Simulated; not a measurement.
# I6Tl2Pb2, a composed functional: a self-consistent calculation at fixed positions

Program: an electronic-structure code (development build), plane waves with its own PAW datasets. The cell is a slab in vacuum. It was generated, and needn't be a real material.

## Input

Lengths are in Å, energies in eV and positions fractional. Keys for the starting density, mixing and convergence are left out.

```yaml
crystal:
  lattice:
    - [7.769603, 0.0, 0.0]
    - [-0.843396, -12.462607, 0.0]
    - [0.0, 0.0, 20.33676981]
  atoms:
    - { symbol: I, position: [0.877688, 0.721258, 0.44594928] }
    - { symbol: I, position: [0.243723, 0.178114, 0.51274218] }
    - { symbol: Tl, position: [0.642397, 0.636268, 0.58203785] }
    - { symbol: Tl, position: [0.638972, 0.140095, 0.5807522] }
    - { symbol: I, position: [0.396979, 0.863686, 0.53834213] }
    - { symbol: I, position: [0.790098, 0.387034, 0.49838447] }
    - { symbol: I, position: [0.737437, 0.04613, 0.41796215] }
    - { symbol: I, position: [0.334058, 0.514155, 0.46101463] }
    - { symbol: Pb, position: [0.07055, 0.951283, 0.47842917] }
    - { symbol: Pb, position: [0.148424, 0.392487, 0.57889349] }
kpoints:
  mp_grid: { grid: [3, 2, 1], shift: [0.5, 0.5, 0.0] }
magnetization:
  spin_polarized: false
scf:
  occupations: { method: fermi_dirac }
  lower_state_search: "off"
hamiltonian:
  pseudopotentials: { kind: paw }
  xc: { exchange: { rpw86: 0.24, pbe: 0.76 }, correlation: pbe }
efield:
  axis: 3
  dipole_correction: true
  amplitude: 0.288
basis:
  ecutwfc: 420
```

## Result

- Free energy: -91938.5384 eV per cell, -9193.8538 eV per atom (its zero depends on the PAW datasets)
- Energy extrapolated to zero smearing: -91938.5372 eV per cell
- Valence electrons: 156
- k-points at the start of the run: 3
- Spin: not polarised

Electrons near each atom are the smooth valence density's integral over a sphere (radii in Å: I 1.40, Tl 1.40, Pb 1.40). The spheres may overlap, only waves up to 11 Å⁻¹ are summed, and the values aren't ionic charges.

| Atom | Electrons |
|---|---|
| I 1 | 15.03 |
| I 2 | 15.06 |
| Tl 3 | 11.08 |
| Tl 4 | 11.09 |
| I 5 | 15.06 |
| I 6 | 15.01 |
| I 7 | 15.05 |
| I 8 | 15.01 |
| Pb 9 | 11.79 |
| Pb 10 | 11.79 |

Long-wave Fourier components of the smooth valence density, as the integral over the cell of the density times exp(-iG·r), in electrons:

| h k l | d, Å | Re | Im |
|---|---|---|---|
| 0 0 1 | 20.337 | -145 | 3.94 |
| 0 1 0 | 12.463 | 4.02 | -4.50 |
| 0 1 1 | 10.626 | 2.50 | -1.96 |
| 0 1 -1 | 10.626 | -9.25 | 10.3 |
| 0 0 2 | 10.168 | 114 | -5.73 |
| 0 1 2 | 7.879 | -8.82 | 5.59 |
| 0 1 -2 | 7.879 | 12.3 | -12.6 |
| 1 0 0 | 7.752 | -1.99 | 5.75 |
| 1 0 1 | 7.244 | 8.04 | -12.0 |
| 1 0 -1 | 7.244 | -6.06 | 6.51 |
| 1 -1 0 | 6.791 | 4.91 | 7.06 |
| 0 0 3 | 6.779 | -73.9 | 4.30 |
| 1 -1 1 | 6.442 | -5.66 | -8.97 |
| 1 -1 -1 | 6.442 | -4.53 | 0.76 |

This state isn't known to be the ground state.
